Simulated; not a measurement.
# S2Ru2, HSE06: a self-consistent calculation at fixed positions

Program: an electronic-structure code (development build), plane waves with its own PAW datasets. The cell is a known structure type with other elements put in, at an estimated volume. It was generated, and needn't be a real material.

## Input

Lengths are in Å, energies in eV and positions fractional. Keys for the starting density, mixing and convergence are left out.

```yaml
crystal:
  lattice:
    - [1.7464, 3.024851, 0.0]
    - [-1.7464, 3.024851, 0.0]
    - [0.0, 0.0, 5.291832]
  atoms:
    - { symbol: S, position: [0.3333, 0.3334, 0.25] }
    - { symbol: S, position: [0.6666, 0.6667, 0.75] }
    - { symbol: Ru, position: [0.0, 0.0, 0.0], spin: 2.0 }
    - { symbol: Ru, position: [0.0, 0.0, 0.5], spin: 2.0 }
kpoints:
  mp_grid: { grid: [4, 4, 2], shift: [0, 0, 0] }
magnetization:
  spin_polarized: true
scf:
  occupations: { method: fermi_dirac, width: 0.0629 }
hamiltonian:
  pseudopotentials: { kind: paw }
  xc: hse06
basis:
  ecutwfc: 420
```

## Result

The hybrid ran on the mesh above. Its free energy and density were then corrected to a 6×6×4 mesh, by adding the change that a PBE run showed between the two meshes.

- Free energy: -13566.7856 eV per cell, -3391.6964 eV per atom (its zero depends on the PAW datasets)
- Valence electrons: 44
- k-points at the start of the run: 14
- Spin: collinear, with every site's spin moment under 0.01 μB

Electrons near each atom are the smooth valence density's integral over a sphere (radii in Å: S 1.32, Ru 1.40). The spheres may overlap, only waves up to 11 Å⁻¹ are summed, and the values aren't ionic charges.

| Atom | Electrons |
|---|---|
| S 1 | 5.76 |
| S 2 | 5.76 |
| Ru 3 | 15.53 |
| Ru 4 | 15.53 |

Long-wave Fourier components of the smooth valence density, as its integral over the cell times exp(-iG·r), in electrons:

| h k l | d, Å | Re | Im |
|---|---|---|---|
| 0 1 0 | 3.025 | 16.9 | 0.00 |
| 1 0 0 | 3.025 | 16.9 | 0.00 |
| 1 1 0 | 3.025 | 16.9 | 0.00 |
| 0 0 2 | 2.646 | 13.1 | 0.00 |
| 0 1 1 | 2.626 | -3.39 | 0.00 |
| 0 1 -1 | 2.626 | 3.39 | 0.00 |
| 1 0 1 | 2.626 | -3.39 | 0.00 |
| 1 0 -1 | 2.626 | 3.39 | 0.00 |
| 1 1 1 | 2.626 | 3.39 | 0.00 |
| 1 1 -1 | 2.626 | -3.39 | 0.00 |
| 0 1 2 | 1.992 | 12.2 | 0.00 |
| 0 1 -2 | 1.992 | 12.2 | 0.00 |
| 1 0 2 | 1.992 | 12.2 | 0.00 |
| 1 0 -2 | 1.992 | 12.2 | 0.00 |

This state isn't known to be the ground state.
